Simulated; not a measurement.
# I4Tl2Ag2, PBEsol: a self-consistent calculation at fixed positions

Program: an electronic-structure code (development build), plane waves with its own PAW datasets. The cell is strained, with displaced atoms. It was generated, and needn't be a real material.

## Input

Lengths are in Å, energies in eV and positions fractional. Keys for the starting density, mixing and convergence are left out.

```yaml
crystal:
  lattice:
    - [-4.168437, 4.197949, 3.822847]
    - [4.211069, -4.180179, 3.849916]
    - [4.111531, 4.123274, -3.803499]
  atoms:
    - { symbol: I, position: [0.67451, 0.182621, 0.864329] }
    - { symbol: I, position: [0.151411, 0.286354, 0.489382] }
    - { symbol: I, position: [0.358926, 0.825916, 0.156814] }
    - { symbol: I, position: [0.830622, 0.663646, 0.494992] }
    - { symbol: Tl, position: [0.236953, 0.260821, 0.996847] }
    - { symbol: Tl, position: [0.760358, 0.747565, 0.987984] }
    - { symbol: Ag, position: [0.264188, 0.734179, 0.505069] }
    - { symbol: Ag, position: [0.758239, 0.242618, 0.496438] }
kpoints:
  mp_grid: { grid: [3, 3, 3], shift: [0.0, 0.0, 0.5] }
magnetization:
  spin_polarized: false
scf:
  occupations: { method: gaussian, width: 0.0145 }
  lower_state_search: "off"
hamiltonian:
  pseudopotentials: { kind: paw }
  xc: pbesol
basis:
  ecutwfc: 420
```

## Result

- Free energy: -67367.9695 eV per cell, -8420.9962 eV per atom (its zero depends on the PAW datasets)
- Energy extrapolated to zero smearing: -67367.9695 eV per cell
- Valence electrons: 132
- k-points at the start of the run: 14
- Spin: not polarised

Electrons near each atom are the smooth valence density's integral over a sphere (radii in Å: I 1.40, Tl 1.40, Ag 1.40). The spheres may overlap, only waves up to 11 Å⁻¹ are summed, and the values aren't ionic charges.

| Atom | Electrons |
|---|---|
| I 1 | 15.07 |
| I 2 | 15.10 |
| I 3 | 15.09 |
| I 4 | 15.08 |
| Tl 5 | 11.12 |
| Tl 6 | 11.12 |
| Ag 7 | 17.95 |
| Ag 8 | 18.06 |

Long-wave Fourier components of the smooth valence density, as its integral over the cell times exp(-iG·r), in electrons:

| h k l | d, Å | Re | Im |
|---|---|---|---|
| 1 -1 0 | 5.925 | -24.2 | 6.11 |
| 0 0 1 | 5.844 | -23.9 | -1.43 |
| 0 1 0 | 5.673 | 0.08 | -2.07 |
| 1 0 0 | 5.654 | 0.59 | 2.60 |
| 0 1 -1 | 5.627 | -0.27 | 0.85 |
| 1 0 -1 | 5.610 | -3.51 | -0.56 |
| 1 -1 -1 | 4.161 | 15.0 | -1.94 |
| 1 -1 1 | 4.160 | 20.9 | -0.40 |
| 1 1 -1 | 3.836 | 1.48 | 3.25 |
| 1 -2 0 | 3.374 | -28.3 | 5.30 |
| 1 -2 1 | 3.364 | 28.9 | -5.57 |
| 2 -1 0 | 3.362 | 40.8 | -3.84 |
| 2 -1 -1 | 3.353 | -24.2 | 2.77 |
| 0 1 1 | 3.349 | 28.2 | -0.41 |

This state isn't known to be the ground state.
